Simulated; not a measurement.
# Zn2Ag2, PBE: a self-consistent calculation at fixed positions

Program: an electronic-structure code (development build), plane waves with its own PAW datasets. The cell is a known structure type with other elements put in, at an estimated volume. It was generated, and needn't be a real material.

## Input

Lengths are in Å, energies in eV and positions fractional. Keys for the starting density, mixing and convergence are left out.

```yaml
crystal:
  lattice:
    - [4.302284, 0.0, 0.0]
    - [0.0, 4.302284, 0.0]
    - [0.0, 0.0, 3.511084]
  atoms:
    - { symbol: Zn, position: [0.0, 0.5, 0.5] }
    - { symbol: Zn, position: [0.5, 0.0, 0.5] }
    - { symbol: Ag, position: [0.0, 0.0, 0.0] }
    - { symbol: Ag, position: [0.5, 0.5, 0.0] }
kpoints:
  mp_grid: { grid: [4, 4, 5], shift: [0.0, 0.0, 0.5] }
magnetization:
  spin_polarized: false
scf:
  occupations: { method: fermi_dirac }
  lower_state_search: "off"
hamiltonian:
  pseudopotentials: { kind: paw }
  xc: pbe
basis:
  ecutwfc: 420
```

## Result

- Free energy: -21819.3596 eV per cell, -5454.8399 eV per atom (its zero depends on the PAW datasets)
- Energy extrapolated to zero smearing: -21819.3385 eV per cell
- Valence electrons: 62
- k-points at the start of the run: 18
- Spin: not polarised

Electrons near each atom are the smooth valence density's integral over a sphere (radii in Å: Zn 1.40, Ag 1.40). The spheres may overlap, only waves up to 11 Å⁻¹ are summed, and the values aren't ionic charges.

| Atom | Electrons |
|---|---|
| Zn 1 | 11.21 |
| Zn 2 | 11.21 |
| Ag 3 | 18.08 |
| Ag 4 | 18.08 |

Long-wave Fourier components of the smooth valence density, as its integral over the cell times exp(-iG·r), in electrons:

| h k l | d, Å | Re | Im |
|---|---|---|---|
| 0 0 1 | 3.511 | 9.69 | 0.00 |
| 1 1 0 | 3.042 | 8.52 | 0.00 |
| 1 -1 0 | 3.042 | 8.52 | 0.00 |
| 1 1 1 | 2.299 | 33.9 | 0.00 |
| 1 1 -1 | 2.299 | 33.9 | 0.00 |
| 1 -1 1 | 2.299 | 33.9 | 0.00 |
| 1 -1 -1 | 2.299 | 33.9 | 0.00 |
| 0 2 0 | 2.151 | 31.8 | 0.00 |
| 2 0 0 | 2.151 | 31.8 | 0.00 |
| 0 2 1 | 1.834 | 2.85 | 0.00 |
| 0 2 -1 | 1.834 | 2.85 | 0.00 |
| 2 0 1 | 1.834 | 2.85 | 0.00 |
| 2 0 -1 | 1.834 | 2.85 | 0.00 |
| 0 0 2 | 1.756 | 25.1 | 0.00 |

This state isn't known to be the ground state.
